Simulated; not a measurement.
# Ga2B2O5, a composed functional: a self-consistent calculation at fixed positions

Program: an electronic-structure code (development build), plane waves with its own PAW datasets. The cell is a crystal's, with a point defect. It was generated, and needn't be a real material.

## Input

Lengths are in Å, energies in eV and positions fractional. Keys for the starting density, mixing and convergence are left out.

```yaml
crystal:
  lattice:
    - [2.390255, 3.996635, -0.068455]
    - [-2.329744, 3.961699, -0.009804]
    - [-0.080902, -2.699564, 4.986036]
  atoms:
    - { symbol: Ga, position: [0.032872, 0.988545, 0.000272] }
    - { symbol: Ga, position: [0.507306, 0.498385, 0.521371] }
    - { symbol: B, position: [0.213831, 0.218527, 0.730475] }
    - { symbol: B, position: [0.75274, 0.727787, 0.226031] }
    - { symbol: O, position: [0.52265, 0.965936, 0.759546] }
    - { symbol: O, position: [0.232836, 0.568947, 0.742738] }
    - { symbol: O, position: [0.9567, 0.257946, 0.771669] }
    - { symbol: O, position: [0.744917, 0.426861, 0.249931] }
    - { symbol: O, position: [0.060372, 0.718786, 0.253892] }
kpoints:
  mp_grid: { grid: [5, 5, 4], shift: [0.5, 0.0, 0.5] }
magnetization:
  spin_polarized: false
scf:
  occupations: { method: methfessel_paxton, width: 0.0453 }
  lower_state_search: "off"
hamiltonian:
  pseudopotentials: { kind: paw }
  xc: { exchange: { b88: 0.56, slater: 0.44 }, correlation: lda }
total_charge: -1
basis:
  ecutwfc: 420
```

## Result

- Free energy: -10687.6279 eV per cell, -1187.5142 eV per atom (its zero depends on the PAW datasets)
- Energy extrapolated to zero smearing: -10687.6279 eV per cell
- Valence electrons: 63
- k-points at the start of the run: 50
- Spin: not polarised

Electrons near each atom are the smooth valence density's integral over a sphere (radii in Å: Ga 1.40, B 1.15, O 0.95). The spheres may overlap, only waves up to 11 Å⁻¹ are summed, and the values aren't ionic charges.

| Atom | Electrons |
|---|---|
| Ga 1 | 12.36 |
| Ga 2 | 12.47 |
| B 3 | 5.53 |
| B 4 | 4.10 |
| O 5 | 5.95 |
| O 6 | 5.79 |
| O 7 | 6.10 |
| O 8 | 5.82 |
| O 9 | 5.92 |

Long-wave Fourier components of the smooth valence density, as its integral over the cell times exp(-iG·r), in electrons:

| h k l | d, Å | Re | Im |
|---|---|---|---|
| 0 0 1 | 4.958 | 0.87 | 6.62 |
| 1 0 0 | 3.908 | 4.95 | -1.41 |
| 0 1 0 | 3.903 | -5.25 | 1.53 |
| 1 1 -1 | 3.862 | -1.74 | 1.96 |
| 1 0 -1 | 3.628 | 10.5 | 3.33 |
| 0 1 -1 | 3.528 | 12.5 | -4.00 |
| 1 1 0 | 3.481 | 17.3 | -2.38 |
| 0 1 1 | 2.749 | 23.3 | 4.11 |
| 1 1 -2 | 2.743 | 16.9 | 1.12 |
| 1 0 1 | 2.708 | 23.9 | -5.82 |
| 0 0 2 | 2.479 | -5.21 | -1.35 |
| 1 0 -2 | 2.441 | -3.21 | -4.18 |
| 0 1 -2 | 2.381 | 3.10 | -2.87 |
| 1 1 1 | 2.361 | 0.83 | -4.66 |

This state isn't known to be the ground state.
